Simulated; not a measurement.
# CsF6Bi, r2SCAN: a self-consistent calculation at fixed positions

Program: an electronic-structure code (development build), plane waves with its own PAW datasets. The cell is a slab in vacuum. It was generated, and needn't be a real material.

## Input

Lengths are in Å, energies in eV and positions fractional. Keys for the starting density, mixing and convergence are left out.

```yaml
crystal:
  lattice:
    - [5.175471, 0.0, 0.0]
    - [-0.432675, -5.205036, 0.0]
    - [0.0, 0.0, 18.92107103]
  atoms:
    - { symbol: Cs, position: [0.361441, 0.434831, 0.57158401] }
    - { symbol: F, position: [0.753888, 0.704101, 0.46454746] }
    - { symbol: F, position: [0.708772, 0.115003, 0.37625948] }
    - { symbol: F, position: [0.990094, 0.680473, 0.62374052] }
    - { symbol: F, position: [0.198029, 0.24748, 0.41001235] }
    - { symbol: F, position: [0.189275, 0.851561, 0.49081881] }
    - { symbol: F, position: [0.806854, 0.153809, 0.51319563] }
    - { symbol: Bi, position: [0.97282, 0.98781, 0.43041776] }
kpoints:
  mp_grid: { grid: [4, 4, 1], shift: [0.5, 0.5, 0.0] }
magnetization:
  spin_polarized: false
scf:
  occupations: { method: fermi_dirac }
hamiltonian:
  pseudopotentials: { kind: paw }
  xc: r2scan
basis:
  ecutwfc: 500
efield:
  axis: 3
  dipole_correction: true
  amplitude: -0.293
```

## Result

- Free energy: -22951.3061 eV per cell, -2868.9133 eV per atom (its zero depends on the PAW datasets)
- Energy extrapolated to zero smearing: -22951.2238 eV per cell
- Valence electrons: 66
- k-points at the start of the run: 8
- Spin: not polarised

Electrons near each atom are the smooth valence density's integral over a sphere (radii in Å: Cs 1.40, F 0.96, Bi 1.40). The spheres may overlap, only waves up to 11 Å⁻¹ are summed, and the values aren't ionic charges.

| Atom | Electrons |
|---|---|
| Cs 1 | 6.70 |
| F 2 | 6.76 |
| F 3 | 6.77 |
| F 4 | 6.58 |
| F 5 | 6.88 |
| F 6 | 6.85 |
| F 7 | 6.74 |
| Bi 8 | 14.32 |

Long-wave Fourier components of the smooth valence density, as its integral over the cell times exp(-iG·r), in electrons:

| h k l | d, Å | Re | Im |
|---|---|---|---|
| 0 0 1 | 18.921 | -57.6 | -7.33 |
| 0 0 2 | 9.460 | 36.6 | 12.9 |
| 0 0 3 | 6.307 | -12.9 | -15.4 |
| 0 1 0 | 5.205 | 13.7 | -0.25 |
| 1 0 0 | 5.158 | 19.2 | 4.75 |
| 0 1 1 | 5.019 | -19.8 | -12.2 |
| 0 1 -1 | 5.019 | -5.19 | 11.6 |
| 1 0 1 | 4.976 | -12.5 | -5.23 |
| 1 0 -1 | 4.976 | -20.7 | -2.50 |
| 0 0 4 | 4.730 | -3.73 | 14.5 |
| 0 1 2 | 4.560 | 19.0 | 20.4 |
| 0 1 -2 | 4.560 | -0.06 | -16.7 |
| 1 0 2 | 4.528 | 4.16 | 6.19 |
| 1 0 -2 | 4.528 | 16.1 | -2.21 |

This state isn't known to be the ground state.
